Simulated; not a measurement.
# CoSc3H4, r2SCAN: a self-consistent calculation at fixed positions

Program: an electronic-structure code (development build), plane waves with its own PAW datasets. The cell is a known structure type with other elements put in, at an estimated volume. It was generated, and needn't be a real material.

## Input

Lengths are in Å, energies in eV and positions fractional. Keys for the starting density, mixing and convergence are left out.

```yaml
crystal:
  lattice:
    - [0.0, 4.382386, 0.0]
    - [3.404131, 0.0, 0.0]
    - [1.702066, 2.191193, -6.011323]
  atoms:
    - { symbol: Co, position: [0.0, 0.5, 0.0] }
    - { symbol: Sc, position: [0.5, 0.0, 0.0] }
    - { symbol: Sc, position: [0.81196, 0.81196, 0.37608] }
    - { symbol: Sc, position: [0.18804, 0.18804, 0.62392] }
    - { symbol: H, position: [0.4584, 0.6248, 0.7504] }
    - { symbol: H, position: [0.7912, 0.6248, 0.7504] }
    - { symbol: H, position: [0.5416, 0.3752, 0.2496] }
    - { symbol: H, position: [0.2088, 0.3752, 0.2496] }
kpoints:
  mp_grid: { grid: [5, 6, 3], shift: [0.5, 0.5, 0.5] }
magnetization:
  spin_polarized: false
scf:
  occupations: { method: fermi_dirac }
  lower_state_search: "off"
hamiltonian:
  pseudopotentials: { kind: paw }
  xc: r2scan
basis:
  ecutwfc: 500
```

## Result

- Free energy: -11617.8840 eV per cell, -1452.2355 eV per atom (its zero depends on the PAW datasets)
- Energy extrapolated to zero smearing: -11617.8052 eV per cell
- Valence electrons: 54
- k-points at the start of the run: 45
- Spin: not polarised

Electrons near each atom are the smooth valence density's integral over a sphere (radii in Å: Co 1.39, Sc 1.40, H 0.66). The spheres may overlap, only waves up to 11 Å⁻¹ are summed, and the values aren't ionic charges.

| Atom | Electrons |
|---|---|
| Co 1 | 16.66 |
| Sc 2 | 9.51 |
| Sc 3 | 9.50 |
| Sc 4 | 9.50 |
| H 5 | 0.61 |
| H 6 | 0.61 |
| H 7 | 0.61 |
| H 8 | 0.61 |

Long-wave Fourier components of the smooth valence density, as its integral over the cell times exp(-iG·r), in electrons:

| h k l | d, Å | Re | Im |
|---|---|---|---|
| 0 0 1 | 6.011 | 11.7 | 0.00 |
| 1 0 0 | 4.117 | 11.5 | 0.00 |
| 1 0 1 | 4.117 | 11.5 | 0.00 |
| 0 1 0 | 3.275 | -3.24 | 0.00 |
| 0 1 1 | 3.275 | -3.24 | 0.00 |
| 0 0 2 | 3.006 | 16.6 | 0.00 |
| 1 0 2 | 2.957 | -4.05 | 0.00 |
| 1 0 -1 | 2.957 | -4.05 | 0.00 |
| 1 1 1 | 2.688 | -5.06 | 0.00 |
| 1 -1 0 | 2.688 | -5.07 | 0.00 |
| 0 1 2 | 2.595 | -14.6 | 0.00 |
| 0 1 -1 | 2.595 | -14.6 | 0.00 |
| 1 1 0 | 2.454 | -23.6 | 0.00 |
| 1 1 2 | 2.454 | -23.6 | 0.00 |

This state isn't known to be the ground state.
